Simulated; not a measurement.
# Cr6Ir2, PBE: a self-consistent calculation at fixed positions

Program: an electronic-structure code (development build), plane waves with its own PAW datasets. The cell is strained, with displaced atoms. It was generated, and needn't be a real material.

## Input

Lengths are in Å, energies in eV and positions fractional. Keys for the starting density, mixing and convergence are left out.

```yaml
crystal:
  lattice:
    - [4.811914, -0.051829, -0.005428]
    - [-0.051829, 4.855827, -0.189084]
    - [-0.005428, -0.189084, 4.638388]
  atoms:
    - { symbol: Cr, position: [0.242899, 0.007828, 0.508395] }
    - { symbol: Cr, position: [0.49389, 0.755259, 0.002228] }
    - { symbol: Cr, position: [0.743633, 0.997422, 0.494785] }
    - { symbol: Cr, position: [0.494486, 0.249076, 0.005415] }
    - { symbol: Cr, position: [0.00061, 0.509006, 0.750144] }
    - { symbol: Cr, position: [0.009594, 0.503489, 0.256425] }
    - { symbol: Ir, position: [0.995199, 0.007694, 0.997976] }
    - { symbol: Ir, position: [0.50411, 0.482086, 0.492671] }
kpoints:
  mp_grid: { grid: [4, 4, 4], shift: [0.5, 0.5, 0.5] }
magnetization:
  spin_polarized: false
scf:
  occupations: { method: cold, width: 0.075 }
  lower_state_search: "off"
hamiltonian:
  pseudopotentials: { kind: paw }
  xc: pbe
basis:
  ecutwfc: 420
```

## Result

- Free energy: -44136.8729 eV per cell, -5517.1091 eV per atom (its zero depends on the PAW datasets)
- Energy extrapolated to zero smearing: -44136.8738 eV per cell
- Valence electrons: 118
- k-points at the start of the run: 32
- Spin: not polarised

Electrons near each atom are the smooth valence density's integral over a sphere (radii in Å: Cr 1.40, Ir 1.40). The spheres may overlap, only waves up to 11 Å⁻¹ are summed, and the values aren't ionic charges.

| Atom | Electrons |
|---|---|
| Cr 1 | 13.66 |
| Cr 2 | 13.59 |
| Cr 3 | 13.65 |
| Cr 4 | 13.70 |
| Cr 5 | 13.67 |
| Cr 6 | 13.69 |
| Ir 7 | 16.16 |
| Ir 8 | 16.17 |

Long-wave Fourier components of the smooth valence density, as its integral over the cell times exp(-iG·r), in electrons:

| h k l | d, Å | Re | Im |
|---|---|---|---|
| 0 1 0 | 4.843 | 0.54 | -1.66 |
| 1 0 0 | 4.811 | 0.04 | -0.86 |
| 0 0 1 | 4.628 | -0.43 | -0.77 |
| 0 1 -1 | 3.487 | 3.37 | 0.19 |
| 1 -1 0 | 3.451 | 2.13 | -0.80 |
| 1 1 0 | 3.377 | 0.88 | 2.18 |
| 1 0 -1 | 3.341 | 1.04 | -1.87 |
| 1 0 1 | 3.329 | 1.59 | 0.52 |
| 0 1 1 | 3.220 | 1.71 | 1.82 |
| 1 -1 1 | 2.841 | 0.76 | 1.70 |
| 1 1 -1 | 2.807 | -0.55 | -0.70 |
| 1 -1 -1 | 2.697 | -1.86 | 2.09 |
| 1 1 1 | 2.655 | 1.72 | -1.23 |
| 0 2 0 | 2.422 | 31.1 | -0.36 |

This state isn't known to be the ground state.
